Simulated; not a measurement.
# W2, PBE: a self-consistent calculation at fixed positions

Program: an electronic-structure code (development build), plane waves with its own PAW datasets. The cell matches entry 9006503 of the Crystallography Open Database, at 1.000 times its volume per atom.

## Input

Lengths are in Å, energies in eV and positions fractional. Keys for the starting density, mixing and convergence are left out.

```yaml
crystal:
  lattice:
    - [0.0, 0.0, 3.20901194]
    - [-3.20901194, 3.20901194, 0.0]
    - [1.60450597, 1.60450597, -1.60450597]
  atoms:
    - { symbol: W, position: [0.0, 0.0, 0.0], spin: 1, spin_axis: [0.26491, 0.41697, 0.86946] }
    - { symbol: W, position: [0.5, 0.5, 0.0], spin: 1, spin_axis: [-0.45769, 0.86334, 0.21252] }
kpoints:
  mp_grid: { grid: [7, 4, 8], shift: [0.5, 0.5, 0.0] }
magnetization:
  noncollinear: true
  spin_orbit: false
scf:
  occupations: { method: gaussian, width: 0.0138 }
hamiltonian:
  pseudopotentials: { kind: paw }
  xc: pbe
basis:
  ecutwfc: 420
```

## Result

- Free energy: -20769.6068 eV per cell, -10384.8034 eV per atom (its zero depends on the PAW datasets)
- Energy extrapolated to zero smearing: -20769.6068 eV per cell
- Valence electrons: 28
- k-points at the start of the run: 58
- Spin: spinor wavefunctions, with every site's spin moment under 0.01 μB

Electrons near each atom are the smooth valence density's integral over a sphere (radii in Å: W 1.40). The spheres may overlap, only waves up to 11 Å⁻¹ are summed, and the values aren't ionic charges.

| Atom | Electrons |
|---|---|
| W 1 | 12.56 |
| W 2 | 12.56 |

Long-wave Fourier components of the smooth valence density, as its integral over the cell times exp(-iG·r), in electrons:

| h k l | d, Å | Re | Im |
|---|---|---|---|
| 0 0 1 | 2.269 | 9.77 | 0.00 |
| 0 2 0 | 2.269 | 9.77 | 0.00 |
| 1 1 0 | 2.269 | 9.79 | 0.00 |
| 1 1 -1 | 2.269 | 9.75 | 0.00 |
| 1 -1 0 | 2.269 | 9.79 | 0.00 |
| 1 -1 -1 | 2.269 | 9.75 | 0.00 |
| 0 2 1 | 1.605 | 4.44 | 0.00 |
| 0 2 -1 | 1.605 | 4.44 | 0.00 |
| 2 0 -1 | 1.605 | 4.45 | 0.00 |
| 1 1 1 | 1.310 | 2.16 | 0.00 |
| 1 1 -2 | 1.310 | 2.16 | 0.00 |
| 1 3 0 | 1.310 | 2.17 | 0.00 |
| 1 3 -1 | 1.310 | 2.15 | 0.00 |
| 1 -3 0 | 1.310 | 2.17 | 0.00 |

This state isn't known to be the ground state.
